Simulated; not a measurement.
# Si2Pt2La, HSE06 with spin-orbit coupling: a self-consistent calculation at fixed positions

Program: an electronic-structure code (development build), plane waves with its own PAW datasets. The cell matches entry 1538217 of the Crystallography Open Database, at 0.979 times its volume per atom.

## Input

Lengths are in Å, energies in eV and positions fractional. Keys for the starting density, mixing and convergence are left out.

```yaml
crystal:
  lattice:
    - [0.0, 4.256707, 0.0]
    - [4.256707, 0.0, 0.0]
    - [2.128353, 2.128353, -4.879261]
  atoms:
    - { symbol: Si, position: [0.375, 0.375, 0.25] }
    - { symbol: Si, position: [0.625, 0.625, 0.75] }
    - { symbol: Pt, position: [0.75, 0.25, 0.5] }
    - { symbol: Pt, position: [0.25, 0.75, 0.5] }
    - { symbol: La, position: [0.0, 0.0, 0.0] }
kpoints:
  mp_grid: { grid: [3, 3, 2], shift: [0, 0, 0] }
magnetization:
  noncollinear: true
  spin_orbit: true
scf:
  occupations: { method: fermi_dirac }
hamiltonian:
  pseudopotentials: { kind: paw_fr }
  xc: hse06
basis:
  ecutwfc: 420
```

## Result

The hybrid ran on the mesh above. Its free energy and density were then corrected to a 5×5×4 mesh, by adding the change that a PBE run showed between the two meshes.

- Free energy: -32605.0659 eV per cell, -6521.0132 eV per atom (its zero depends on the PAW datasets)
- Valence electrons: 55
- k-points at the start of the run: 8
- Spin: spinor wavefunctions, with every site's spin moment under 0.01 μB

Electrons near each atom are the smooth valence density's integral over a sphere (radii in Å: Si 1.40, Pt 1.40, La 1.40). The spheres may overlap, only waves up to 11 Å⁻¹ are summed, and the values aren't ionic charges.

| Atom | Electrons |
|---|---|
| Si 1 | 3.79 |
| Si 2 | 3.79 |
| Pt 3 | 17.29 |
| Pt 4 | 17.29 |
| La 5 | 8.22 |

Long-wave Fourier components of the smooth valence density, as its integral over the cell times exp(-iG·r), in electrons:

| h k l | d, Å | Re | Im |
|---|---|---|---|
| 0 0 1 | 4.879 | -22.2 | 0.00 |
| 0 1 1 | 3.902 | 3.12 | 0.00 |
| 1 0 1 | 3.902 | 3.12 | 0.00 |
| 0 1 0 | 3.902 | 3.12 | 0.00 |
| 1 0 0 | 3.902 | 3.12 | 0.00 |
| 1 1 1 | 3.010 | -15.8 | 0.00 |
| 1 -1 0 | 3.010 | -15.8 | 0.00 |
| 0 1 2 | 2.585 | 3.78 | 0.00 |
| 0 1 -1 | 2.585 | 3.78 | 0.00 |
| 1 0 2 | 2.585 | 3.78 | 0.00 |
| 1 0 -1 | 2.585 | 3.78 | 0.00 |
| 1 1 0 | 2.562 | 21.2 | 0.00 |
| 1 1 2 | 2.562 | 21.2 | 0.00 |
| 1 -1 1 | 2.562 | 21.2 | 0.00 |

This state isn't known to be the ground state.
